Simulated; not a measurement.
# Li4Y4O8, PBE: a self-consistent calculation at fixed positions

Program: an electronic-structure code (development build), plane waves with its own PAW datasets. The cell is disordered. It was generated, and needn't be a real material.

## Input

Lengths are in Å, energies in eV and positions fractional. Keys for the starting density, mixing and convergence are left out.

```yaml
crystal:
  lattice:
    - [6.038448, 0.062769, -0.21249]
    - [-0.620231, 6.957011, -0.78414]
    - [-0.963935, -0.039237, 5.372039]
  atoms:
    - { symbol: Li, position: [0.413935, 0.633684, 0.968841] }
    - { symbol: Li, position: [0.30538, 0.35022, 0.650375] }
    - { symbol: Li, position: [0.12032, 0.019772, 0.553936] }
    - { symbol: Li, position: [0.739895, 0.440687, 0.979754] }
    - { symbol: "Y", position: [0.956798, 0.084425, 0.041725] }
    - { symbol: "Y", position: [0.464099, 0.777548, 0.48513] }
    - { symbol: "Y", position: [0.97095, 0.653641, 0.671873] }
    - { symbol: "Y", position: [0.725655, 0.222015, 0.505605] }
    - { symbol: O, position: [0.497069, 0.076011, 0.775622] }
    - { symbol: O, position: [0.152054, 0.51768, 0.337263] }
    - { symbol: O, position: [0.405858, 0.428877, 0.329999] }
    - { symbol: O, position: [0.336136, 0.079226, 0.314412] }
    - { symbol: O, position: [0.096101, 0.391223, 0.919121] }
    - { symbol: O, position: [0.406576, 0.216946, 0.998378] }
    - { symbol: O, position: [0.703052, 0.784895, 0.912772] }
    - { symbol: O, position: [0.044242, 0.749996, 0.271595] }
kpoints:
  mp_grid: { grid: [3, 3, 4], shift: [0.0, 0.0, 0.5] }
magnetization:
  spin_polarized: false
scf:
  occupations: { method: cold, width: 0.0515 }
  lower_state_search: "off"
hamiltonian:
  pseudopotentials: { kind: paw }
  xc: pbe
basis:
  ecutwfc: 420
```

## Result

- Free energy: -20748.3055 eV per cell, -1296.7691 eV per atom (its zero depends on the PAW datasets)
- Energy extrapolated to zero smearing: -20748.3058 eV per cell
- Valence electrons: 104
- k-points at the start of the run: 18
- Spin: not polarised

Electrons near each atom are the smooth valence density's integral over a sphere (radii in Å: Li 1.40, Y 1.40, O 0.95). The spheres may overlap, only waves up to 11 Å⁻¹ are summed, and the values aren't ionic charges.

| Atom | Electrons |
|---|---|
| Li 1 | 2.75 |
| Li 2 | 3.07 |
| Li 3 | 3.06 |
| Li 4 | 2.66 |
| Y 5 | 8.82 |
| Y 6 | 8.86 |
| Y 7 | 8.94 |
| Y 8 | 8.89 |
| O 9 | 5.51 |
| O 10 | 5.45 |
| O 11 | 5.48 |
| O 12 | 5.54 |
| O 13 | 5.51 |
| O 14 | 5.36 |
| O 15 | 5.56 |
| O 16 | 5.48 |

Long-wave Fourier components of the smooth valence density, as the integral over the cell of the density times exp(-iG·r), in electrons:

| h k l | d, Å | Re | Im |
|---|---|---|---|
| 0 1 0 | 6.959 | 0.21 | -3.58 |
| 1 0 0 | 5.878 | -0.31 | -7.48 |
| 0 0 1 | 5.296 | -3.91 | -0.71 |
| 1 -1 0 | 4.724 | -4.04 | -0.52 |
| 0 1 -1 | 4.482 | 4.50 | -8.30 |
| 1 0 -1 | 4.453 | 18.8 | 4.31 |
| 1 1 0 | 4.288 | -9.74 | 12.4 |
| 0 1 1 | 3.990 | 1.65 | -5.40 |
| 1 1 -1 | 3.797 | -10.1 | 10.5 |
| 1 -1 -1 | 3.706 | 15.1 | 7.93 |
| 1 0 1 | 3.563 | -5.51 | 3.10 |
| 0 2 0 | 3.479 | -7.36 | -10.5 |
| 1 -1 1 | 3.369 | 13.0 | 0.01 |
| 1 -2 0 | 3.132 | 4.20 | -7.29 |

This state isn't known to be the ground state.
